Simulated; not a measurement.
# Se4Os2, LDA with on-site exact exchange: a self-consistent calculation at fixed positions

Program: an electronic-structure code (development build), plane waves with its own PAW datasets. The cell is a known structure type with other elements put in, at an estimated volume. It was generated, and needn't be a real material.

## Input

Lengths are in Å, energies in eV and positions fractional. Keys for the starting density, mixing and convergence are left out.

```yaml
crystal:
  lattice:
    - [3.91044862, 0.0, 0.0]
    - [0.0, 3.91044862, 0.0]
    - [0.0, 0.0, 7.9898799]
  atoms:
    - { symbol: Se, position: [0.0, 0.0, 0.0] }
    - { symbol: Se, position: [0.5, 0.5, 0.0] }
    - { symbol: Se, position: [0.5, 0.0, 0.63] }
    - { symbol: Se, position: [0.0, 0.5, 0.37] }
    - { symbol: Os, position: [0.5, 0.0, 0.27] }
    - { symbol: Os, position: [0.0, 0.5, 0.73] }
kpoints:
  mp_grid: { grid: [5, 5, 3], shift: [0.5, 0.5, 0.5] }
magnetization:
  spin_polarized: true
scf:
  occupations: { method: fermi_dirac, width: 0.0686 }
hamiltonian:
  pseudopotentials: { kind: paw }
  xc: lda
  hubbard:
    projectors: all-electron-ortho-atomic
    sites: [{ species: Os, l: d, exx: { coeff: 0.16 } }]
basis:
  ecutwfc: 420
```

## Result

- Free energy: -43756.7699 eV per cell, -7292.7950 eV per atom (its zero depends on the PAW datasets)
- Energy extrapolated to zero smearing: -43756.7302 eV per cell
- Valence electrons: 96
- k-points at the start of the run: 38 (the crystal's symmetry wasn't imposed)
- Spin: collinear
- Total spin moment of the cell: about 0.0 μB

Electrons near each atom are the smooth valence density's integral over a sphere (radii in Å: Se 1.40, Os 1.40). The spheres may overlap, only waves up to 11 Å⁻¹ are summed, and the values aren't ionic charges. The spin moments are the program's own, from other spheres that don't overlap.

| Atom | Electrons | Spin moment, μB |
|---|---|---|
| Se 1 | 14.89 | 0.00 |
| Se 2 | 14.89 | 0.00 |
| Se 3 | 14.80 | 0.00 |
| Se 4 | 14.80 | 0.00 |
| Os 5 | 14.36 | 1.01 |
| Os 6 | 14.36 | -1.01 |

Long-wave Fourier components of the smooth valence density, as its integral over the cell times exp(-iG·r), in electrons:

| h k l | d, Å | Re | Im |
|---|---|---|---|
| 0 0 1 | 7.990 | 5.69 | 0.00 |
| 0 0 2 | 3.995 | 1.39 | 0.00 |
| 0 1 1 | 3.512 | 0.00 | -3.41 |
| 0 1 -1 | 3.512 | 0.00 | 3.41 |
| 1 0 1 | 3.512 | 0.00 | 3.41 |
| 1 0 -1 | 3.512 | 0.00 | -3.41 |
| 0 1 2 | 2.795 | 0.00 | -16.4 |
| 0 1 -2 | 2.795 | 0.00 | 16.4 |
| 1 0 2 | 2.795 | 0.00 | 16.4 |
| 1 0 -2 | 2.795 | 0.00 | -16.4 |
| 1 1 0 | 2.765 | -16.4 | 0.00 |
| 1 -1 0 | 2.765 | -16.4 | 0.00 |
| 0 0 3 | 2.663 | 41.1 | 0.00 |
| 1 1 1 | 2.613 | 35.0 | 0.00 |

This state isn't known to be the ground state.
